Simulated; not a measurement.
# Sn2Ce2N2, PBE: a self-consistent calculation at fixed positions

Program: an electronic-structure code (development build), plane waves with its own PAW datasets. The cell is a known structure type with other elements put in, then strained and with its atoms displaced. It was generated, and needn't be a real material.

## Input

Lengths are in Å, energies in eV and positions fractional. Keys for the starting density, mixing and convergence are left out.

```yaml
crystal:
  lattice:
    - [1.874671, 2.889147, -0.010761]
    - [-1.680512, 2.77705, 0.004242]
    - [-0.049063, -0.012308, 11.965532]
  atoms:
    - { symbol: Sn, position: [0.975663, 0.997423, 0.005418] }
    - { symbol: Sn, position: [0.97184, 0.987944, 0.503686] }
    - { symbol: Ce, position: [0.376664, 0.275999, 0.257991] }
    - { symbol: Ce, position: [0.639575, 0.711412, 0.746032] }
    - { symbol: "N", position: [0.671186, 0.678861, 0.101828] }
    - { symbol: "N", position: [0.328807, 0.342762, 0.598657] }
kpoints:
  mp_grid: { grid: [6, 6, 2], shift: [0.5, 0.0, 0.0] }
magnetization:
  spin_polarized: false
scf:
  occupations: { method: fermi_dirac }
  lower_state_search: "off"
hamiltonian:
  pseudopotentials: { kind: paw }
  xc: pbe
basis:
  ecutwfc: 420
```

## Result

- Free energy: -25968.4394 eV per cell, -4328.0732 eV per atom (its zero depends on the PAW datasets)
- Energy extrapolated to zero smearing: -25968.2409 eV per cell
- Valence electrons: 62
- k-points at the start of the run: 36
- Spin: not polarised

Electrons near each atom are the smooth valence density's integral over a sphere (radii in Å: Sn 1.40, Ce 1.40, N 1.02). The spheres may overlap, only waves up to 11 Å⁻¹ are summed, and the values aren't ionic charges.

| Atom | Electrons |
|---|---|
| Sn 1 | 12.30 |
| Sn 2 | 12.30 |
| Ce 3 | 9.46 |
| Ce 4 | 9.47 |
| N 5 | 4.78 |
| N 6 | 4.78 |

Long-wave Fourier components of the smooth valence density, as its integral over the cell times exp(-iG·r), in electrons:

| h k l | d, Å | Re | Im |
|---|---|---|---|
| 0 0 1 | 11.965 | -0.91 | -0.21 |
| 0 0 2 | 5.983 | 8.11 | -9.48 |
| 0 0 3 | 3.988 | 1.30 | -0.31 |
| 1 0 0 | 3.100 | 6.65 | 3.09 |
| 1 0 -1 | 3.006 | 3.35 | 4.44 |
| 1 0 1 | 2.995 | -2.75 | 4.98 |
| 0 0 4 | 2.991 | 19.6 | -6.06 |
| 0 1 0 | 2.921 | 10.9 | 0.90 |
| 0 1 1 | 2.842 | -4.21 | 3.60 |
| 0 1 -1 | 2.834 | 4.98 | 4.80 |
| 1 1 0 | 2.829 | 6.95 | 3.50 |
| 1 0 -2 | 2.761 | 18.6 | 0.10 |
| 1 1 -1 | 2.754 | -3.02 | -5.10 |
| 1 1 1 | 2.752 | 3.05 | -4.90 |

This state isn't known to be the ground state.
